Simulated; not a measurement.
# CaVO2, revPBE0: a self-consistent calculation at fixed positions

Program: an electronic-structure code (development build), plane waves with its own PAW datasets. The cell is a known structure type with other elements put in, at an estimated volume. It was generated, and needn't be a real material.

## Input

Lengths are in Å, energies in eV and positions fractional. Keys for the starting density, mixing and convergence are left out.

```yaml
crystal:
  lattice:
    - [3.918396, 0.0, 0.0]
    - [0.0, 3.918396, 0.0]
    - [0.0, 0.0, 3.37813]
  atoms:
    - { symbol: Ca, position: [0.5, 0.5, 0.5] }
    - { symbol: V, position: [0.0, 0.0, 0.0], spin: 2.0 }
    - { symbol: O, position: [0.5, 0.0, 0.0] }
    - { symbol: O, position: [0.0, 0.5, 0.0] }
kpoints:
  mp_grid: { grid: [5, 5, 5], shift: [0, 0, 0] }
magnetization:
  spin_polarized: true
scf:
  occupations: { method: fermi_dirac, width: 0.057 }
hamiltonian:
  pseudopotentials: { kind: paw }
  xc: revpbe0
basis:
  ecutwfc: 420
```

## Result

- Free energy: -5875.2162 eV per cell, -1468.8040 eV per atom (its zero depends on the PAW datasets)
- Energy extrapolated to zero smearing: -5875.2154 eV per cell
- Valence electrons: 35
- k-points at the start of the run: 18
- Spin: collinear
- Total spin moment of the cell: about 2.2 μB

Electrons near each atom are the smooth valence density's integral over a sphere (radii in Å: Ca 1.40, V 1.40, O 0.95). The spheres may overlap, only waves up to 11 Å⁻¹ are summed, and the values aren't ionic charges. The spin moments are the program's own, from other spheres that don't overlap.

| Atom | Electrons | Spin moment, μB |
|---|---|---|
| Ca 1 | 8.43 | 0.01 |
| V 2 | 12.74 | 1.52 |
| O 3 | 5.78 | 0.03 |
| O 4 | 5.78 | 0.03 |

Long-wave Fourier components of the smooth valence density, as its integral over the cell times exp(-iG·r), in electrons:

| h k l | d, Å | Re | Im |
|---|---|---|---|
| 0 1 0 | 3.918 | 2.97 | 0.00 |
| 1 0 0 | 3.918 | 2.97 | 0.00 |
| 0 0 1 | 3.378 | 12.4 | 0.00 |
| 1 1 0 | 2.771 | 4.47 | 0.00 |
| 1 -1 0 | 2.771 | 4.47 | 0.00 |
| 0 1 1 | 2.559 | 12.1 | 0.00 |
| 0 1 -1 | 2.559 | 12.1 | 0.00 |
| 1 0 1 | 2.559 | 12.1 | 0.00 |
| 1 0 -1 | 2.559 | 12.1 | 0.00 |
| 1 1 1 | 2.142 | -4.45 | 0.00 |
| 1 1 -1 | 2.142 | -4.44 | 0.00 |
| 1 -1 1 | 2.142 | -4.45 | 0.00 |
| 1 -1 -1 | 2.142 | -4.44 | 0.00 |
| 0 2 0 | 1.959 | 15.1 | 0.00 |

This state isn't known to be the ground state. A hybrid can settle in a wrong state on a partly filled d or f shell, so these values are doubtful.
